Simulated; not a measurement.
# Ni4B4Y3C3F8O4Se4, r2SCAN: a self-consistent calculation at fixed positions

Program: an electronic-structure code (development build), plane waves with its own PAW datasets. The cell is a stack of two films. It was generated, and needn't be a real material.

## Input

Lengths are in Å, energies in eV and positions fractional. Keys for the starting density, mixing and convergence are left out.

```yaml
crystal:
  lattice:
    - [11.529785, -0.119868, 0.065245]
    - [0.060261, -5.776161, -0.078194]
    - [0.04312, 0.102795, 7.527892]
  atoms:
    - { symbol: Ni, position: [0.75691, 0.492758, 0.223355] }
    - { symbol: Ni, position: [0.75566, 0.989305, 0.223015] }
    - { symbol: Ni, position: [0.144252, 0.498001, 0.080309] }
    - { symbol: Ni, position: [0.14364, 0.993486, 0.086877] }
    - { symbol: B, position: [0.655216, 0.240335, 0.079073] }
    - { symbol: B, position: [0.246972, 0.747024, 0.222356] }
    - { symbol: B, position: [0.819728, 0.734577, 0.024746] }
    - { symbol: B, position: [0.076613, 0.2341, 0.281583] }
    - { symbol: "Y", position: [0.971598, 0.749974, 0.331822] }
    - { symbol: C, position: [0.543611, 0.246087, 0.12119] }
    - { symbol: C, position: [0.357024, 0.741484, 0.190186] }
    - { symbol: C, position: [0.965742, 0.245706, 0.331306] }
    - { symbol: "Y", position: [0.349777, 0.255011, 0.194341] }
    - { symbol: "Y", position: [0.541824, 0.735022, 0.12413] }
    - { symbol: F, position: [0.683875, 0.779056, 0.691728] }
    - { symbol: F, position: [0.44979, 0.276748, 0.644439] }
    - { symbol: F, position: [0.76216, 0.276505, 0.8067] }
    - { symbol: F, position: [0.380077, 0.772149, 0.521764] }
    - { symbol: O, position: [0.919875, 0.602323, 0.57244] }
    - { symbol: O, position: [0.219196, 0.117626, 0.749221] }
    - { symbol: O, position: [0.920227, 0.102657, 0.573905] }
    - { symbol: O, position: [0.219406, 0.615912, 0.752697] }
    - { symbol: Se, position: [0.779492, 0.740672, 0.512322] }
    - { symbol: Se, position: [0.359602, 0.244641, 0.812842] }
    - { symbol: Se, position: [0.937314, 0.241969, 0.745327] }
    - { symbol: Se, position: [0.204861, 0.739971, 0.56682] }
    - { symbol: F, position: [0.670908, 0.526331, 0.468027] }
    - { symbol: F, position: [0.467145, 0.033141, 0.853849] }
    - { symbol: F, position: [0.944887, 0.03609, 0.882055] }
    - { symbol: F, position: [0.202493, 0.523605, 0.433758] }
kpoints:
  mp_grid: { grid: [2, 3, 3], shift: [0.0, 0.0, 0.0] }
magnetization:
  spin_polarized: false
scf:
  occupations: { method: fermi_dirac }
  lower_state_search: "off"
hamiltonian:
  pseudopotentials: { kind: paw }
  xc: r2scan
basis:
  ecutwfc: 500
```

## Result

- Free energy: -66973.0112 eV per cell, -2232.4337 eV per atom (its zero depends on the PAW datasets)
- Energy extrapolated to zero smearing: -66972.7749 eV per cell
- Valence electrons: 273
- k-points at the start of the run: 10
- Spin: not polarised

Electrons near each atom are the smooth valence density's integral over a sphere (radii in Å: Ni 1.38, B 1.15, Y 1.40, C 1.06, F 0.96, O 0.95, Se 1.40). The spheres may overlap, only waves up to 11 Å⁻¹ are summed, and the values aren't ionic charges.

| Atom | Electrons |
|---|---|
| Ni 1 | 17.54 |
| Ni 2 | 17.43 |
| Ni 3 | 17.32 |
| Ni 4 | 17.37 |
| B 5 | 3.34 |
| B 6 | 3.54 |
| B 7 | 2.20 |
| B 8 | 3.36 |
| Y 9 | 8.94 |
| C 10 | 4.05 |
| C 11 | 4.15 |
| C 12 | 3.80 |
| Y 13 | 8.80 |
| Y 14 | 8.79 |
| F 15 | 6.76 |
| F 16 | 6.82 |
| F 17 | 6.62 |
| F 18 | 6.65 |
| O 19 | 5.67 |
| O 20 | 5.52 |
| O 21 | 5.97 |
| O 22 | 5.80 |
| Se 23 | 16.15 |
| Se 24 | 16.42 |
| Se 25 | 17.27 |
| Se 26 | 17.09 |
| F 27 | 6.75 |
| F 28 | 6.77 |
| F 29 | 6.89 |
| F 30 | 6.95 |

Long-wave Fourier components of the smooth valence density, as its integral over the cell times exp(-iG·r), in electrons:

| h k l | d, Å | Re | Im |
|---|---|---|---|
| 1 0 0 | 11.527 | 25.9 | -1.45 |
| 0 0 1 | 7.525 | 0.16 | -14.1 |
| 1 0 1 | 6.336 | 12.0 | -24.1 |
| 1 0 -1 | 6.268 | -25.5 | -15.3 |
| 0 1 0 | 5.774 | -1.77 | 4.99 |
| 2 0 0 | 5.764 | -51.3 | 8.40 |
| 1 1 0 | 5.206 | -5.31 | 4.75 |
| 1 -1 0 | 5.119 | 8.23 | -2.68 |
| 0 1 -1 | 4.643 | -8.66 | -52.1 |
| 2 0 1 | 4.602 | -19.3 | -0.74 |
| 2 0 -1 | 4.550 | 44.6 | -46.1 |
| 0 1 1 | 4.521 | 47.1 | -26.4 |
| 1 1 -1 | 4.321 | -5.72 | -2.05 |
| 1 -1 1 | 4.292 | -1.20 | -1.24 |

This state isn't known to be the ground state.
